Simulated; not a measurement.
# Co2PZnFeSb, a composed functional: a self-consistent calculation at fixed positions

Program: an electronic-structure code (development build), plane waves with its own PAW datasets. The cell is a stack of two films. It was generated, and needn't be a real material.

## Input

Lengths are in Å, energies in eV and positions fractional. Keys for the starting density, mixing and convergence are left out.

```yaml
crystal:
  lattice:
    - [3.851977, 0.013156, -0.020241]
    - [1.914595, -3.326157, 0.008718]
    - [-0.038825, -0.041725, 7.408689]
  atoms:
    - { symbol: Co, position: [0.007073, 0.003778, 0.30838] }
    - { symbol: Co, position: [0.342572, 0.323734, 0.100886] }
    - { symbol: P, position: [0.649608, 0.67225, 0.217714] }
    - { symbol: Zn, position: [0.680332, 0.06806, 0.589323] }
    - { symbol: Fe, position: [0.338785, 0.788721, 0.822598] }
    - { symbol: Sb, position: [0.019216, 0.42616, 0.706238] }
kpoints:
  mp_grid: { grid: [5, 5, 3], shift: [0.5, 0.5, 0.0] }
magnetization:
  spin_polarized: false
scf:
  occupations: { method: fermi_dirac, width: 0.015 }
  lower_state_search: "off"
hamiltonian:
  pseudopotentials: { kind: paw }
  xc: { exchange: r2scan, correlation: pbe }
basis:
  ecutwfc: 500
```

## Result

- Free energy: -25325.1453 eV per cell, -4220.8575 eV per atom (its zero depends on the PAW datasets)
- Energy extrapolated to zero smearing: -25325.1430 eV per cell
- Valence electrons: 82
- k-points at the start of the run: 38
- Spin: not polarised

Electrons near each atom are the smooth valence density's integral over a sphere (radii in Å: Co 1.39, P 1.39, Zn 1.40, Fe 1.40, Sb 1.40). The spheres may overlap, only waves up to 11 Å⁻¹ are summed, and the values aren't ionic charges.

| Atom | Electrons |
|---|---|
| Co 1 | 16.78 |
| Co 2 | 16.59 |
| P 3 | 4.81 |
| Zn 4 | 11.85 |
| Fe 5 | 15.98 |
| Sb 6 | 13.74 |

Long-wave Fourier components of the smooth valence density, as its integral over the cell times exp(-iG·r), in electrons:

| h k l | d, Å | Re | Im |
|---|---|---|---|
| 0 0 1 | 7.408 | 1.55 | 3.77 |
| 0 0 2 | 3.704 | -21.2 | -8.71 |
| 1 0 0 | 3.345 | 4.06 | -13.3 |
| 0 1 0 | 3.333 | 8.77 | -6.48 |
| 1 1 0 | 3.325 | 4.98 | 5.57 |
| 1 0 -1 | 3.065 | -13.0 | -13.2 |
| 0 1 1 | 3.052 | -22.3 | -8.51 |
| 1 1 -1 | 3.038 | -14.0 | 7.05 |
| 1 0 1 | 3.032 | -12.0 | -24.1 |
| 1 1 1 | 3.030 | 6.03 | -9.41 |
| 0 1 -1 | 3.026 | -2.57 | 8.98 |
| 1 0 -2 | 2.501 | -18.2 | -2.57 |
| 0 1 2 | 2.491 | -23.7 | 3.60 |
| 1 1 -2 | 2.479 | -28.6 | -8.19 |

This state isn't known to be the ground state.
